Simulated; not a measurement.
# Ba2TiClF2, LDA with spin-orbit coupling: a self-consistent calculation at fixed positions

Program: an electronic-structure code (development build), plane waves with its own PAW datasets. The cell is a known structure type with other elements put in, at an estimated volume. It was generated, and needn't be a real material.

## Input

Lengths are in Å, energies in eV and positions fractional. Keys for the starting density, mixing and convergence are left out.

```yaml
crystal:
  lattice:
    - [2.159832, 3.74093637, 0.0]
    - [-2.159832, 3.74093637, 0.0]
    - [0.0, -2.49395692, 9.64765019]
  atoms:
    - { symbol: Ba, position: [0.255, 0.255, 0.765] }
    - { symbol: Ba, position: [0.745, 0.745, 0.235] }
    - { symbol: Ti, position: [0.5, 0.5, 0.5], spin: 1, spin_axis: [0.5, 0.86603, 0.0] }
    - { symbol: Cl, position: [0.0, 0.0, 0.0] }
    - { symbol: F, position: [0.437, 0.437, 0.311] }
    - { symbol: F, position: [0.563, 0.563, 0.689] }
kpoints:
  mp_grid: { grid: [5, 5, 2], shift: [0.0, 0.0, 0.5] }
magnetization:
  noncollinear: true
  spin_orbit: true
scf:
  occupations: { method: cold, width: 0.2657 }
hamiltonian:
  pseudopotentials: { kind: paw_fr }
  xc: lda
basis:
  ecutwfc: 420
```

## Result

- Free energy: -16656.8377 eV per cell, -2776.1396 eV per atom (its zero depends on the PAW datasets)
- Energy extrapolated to zero smearing: -16656.8250 eV per cell
- Valence electrons: 53
- k-points at the start of the run: 25
- Spin: spinor wavefunctions
- Total spin moment of the cell: about (0.4, 0.7, 0.0) μB

Electrons near each atom are the smooth valence density's integral over a sphere (radii in Å: Ba 1.40, Ti 1.40, Cl 1.28, F 0.96). The spheres may overlap, only waves up to 11 Å⁻¹ are summed, and the values aren't ionic charges. The spin moments are the program's own, under a smooth weight round each atom that overlaps its neighbours', so an atom can show some of a neighbour's spin and they needn't add up to the total.

| Atom | Electrons | Spin moment (x, y, z), μB |
|---|---|---|
| Ba 1 | 7.39 | 0.00, 0.00, 0.00 |
| Ba 2 | 7.39 | 0.00, 0.00, 0.00 |
| Ti 3 | 11.45 | 0.35, 0.60, 0.00 |
| Cl 4 | 6.17 | 0.00, 0.00, 0.00 |
| F 5 | 6.77 | 0.03, 0.06, 0.00 |
| F 6 | 6.77 | 0.03, 0.06, 0.00 |

Long-wave Fourier components of the smooth valence density, as its integral over the cell times exp(-iG·r), in electrons:

| h k l | d, Å | Re | Im |
|---|---|---|---|
| 0 0 1 | 9.648 | -8.37 | 0.00 |
| 0 0 2 | 4.824 | -6.13 | 0.00 |
| 0 1 0 | 3.710 | -15.0 | 0.00 |
| 1 0 0 | 3.710 | -15.0 | 0.00 |
| 1 1 -1 | 3.710 | -15.0 | 0.00 |
| 0 1 -1 | 3.622 | 11.6 | 0.00 |
| 1 0 -1 | 3.622 | 11.6 | 0.00 |
| 1 1 0 | 3.622 | 11.6 | 0.00 |
| 0 1 1 | 3.323 | 19.6 | 0.00 |
| 1 0 1 | 3.323 | 19.6 | 0.00 |
| 1 1 -2 | 3.323 | 19.6 | 0.00 |
| 0 0 3 | 3.216 | 4.09 | 0.00 |
| 0 1 -2 | 3.142 | -0.51 | 0.00 |
| 1 0 -2 | 3.142 | -0.51 | 0.00 |

This state isn't known to be the ground state.
